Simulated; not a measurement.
# La4Ni2O4P2Br2, a composed functional: a self-consistent calculation at fixed positions

Program: an electronic-structure code (development build), plane waves with its own PAW datasets. The cell is a stack of two films. It was generated, and needn't be a real material.

## Input

Lengths are in Å, energies in eV and positions fractional. Keys for the starting density, mixing and convergence are left out.

```yaml
crystal:
  lattice:
    - [7.708673, -0.057932, 7.7e-05]
    - [-0.030696, 4.162972, -0.021325]
    - [8.7e-05, -0.045349, 8.787686]
  atoms:
    - { symbol: La, position: [0.996616, 0.448724, 0.378038] }
    - { symbol: La, position: [0.685656, 0.914458, 0.13003] }
    - { symbol: Ni, position: [0.330435, 0.95186, 0.364385] }
    - { symbol: Ni, position: [0.33478, 0.447443, 0.126744] }
    - { symbol: O, position: [0.82752, 0.917364, 0.360819] }
    - { symbol: O, position: [0.826849, 0.433622, 0.116072] }
    - { symbol: P, position: [0.455315, 0.414408, 0.357888] }
    - { symbol: P, position: [0.214233, 0.945034, 0.125576] }
    - { symbol: La, position: [0.092842, 0.424469, 0.864666] }
    - { symbol: La, position: [0.798886, 0.910583, 0.637736] }
    - { symbol: O, position: [0.954872, 0.433705, 0.635467] }
    - { symbol: O, position: [0.93794, 0.919017, 0.863362] }
    - { symbol: Br, position: [0.559922, 0.458111, 0.875445] }
    - { symbol: Br, position: [0.304898, 0.932998, 0.649601] }
kpoints:
  mp_grid: { grid: [3, 4, 2], shift: [0.5, 0.0, 0.5] }
magnetization:
  spin_polarized: false
scf:
  occupations: { method: fermi_dirac, width: 0.0664 }
  lower_state_search: "off"
hamiltonian:
  pseudopotentials: { kind: paw }
  xc:
    exchange: { pbe: { weight: 1.0, kappa: 0.722, mu: 0.1869 } }
    correlation: lyp
basis:
  ecutwfc: 420
```

## Result

- Free energy: -45801.5465 eV per cell, -3271.5390 eV per atom (its zero depends on the PAW datasets)
- Energy extrapolated to zero smearing: -45801.4823 eV per cell
- Valence electrons: 128
- k-points at the start of the run: 12
- Spin: not polarised

Electrons near each atom are the smooth valence density's integral over a sphere (radii in Å: La 1.40, Ni 1.38, O 0.95, P 1.39, Br 1.40). The spheres may overlap, only waves up to 11 Å⁻¹ are summed, and the values aren't ionic charges.

| Atom | Electrons |
|---|---|
| La 1 | 8.25 |
| La 2 | 8.26 |
| Ni 3 | 17.84 |
| Ni 4 | 17.86 |
| O 5 | 5.69 |
| O 6 | 5.63 |
| P 7 | 4.63 |
| P 8 | 4.62 |
| La 9 | 8.23 |
| La 10 | 8.31 |
| O 11 | 5.76 |
| O 12 | 5.67 |
| Br 13 | 6.13 |
| Br 14 | 6.12 |

Long-wave Fourier components of the smooth valence density, as its integral over the cell times exp(-iG·r), in electrons:

| h k l | d, Å | Re | Im |
|---|---|---|---|
| 0 0 1 | 8.787 | 2.31 | -21.3 |
| 1 0 0 | 7.708 | 4.29 | -12.3 |
| 1 0 -1 | 5.795 | 9.26 | -16.8 |
| 1 0 1 | 5.794 | -19.5 | 17.2 |
| 0 0 2 | 4.394 | -8.54 | -0.03 |
| 0 1 0 | 4.162 | -1.24 | 2.30 |
| 2 0 0 | 3.854 | -14.1 | 35.1 |
| 1 0 -2 | 3.817 | -5.90 | -3.53 |
| 1 0 2 | 3.817 | 5.93 | 7.25 |
| 0 1 -1 | 3.777 | -20.2 | -6.32 |
| 0 1 1 | 3.747 | -21.0 | -7.82 |
| 1 -1 0 | 3.686 | 0.64 | 5.75 |
| 1 1 0 | 3.640 | -9.90 | 3.23 |
| 2 0 -1 | 3.530 | -20.3 | -28.5 |

This state isn't known to be the ground state.
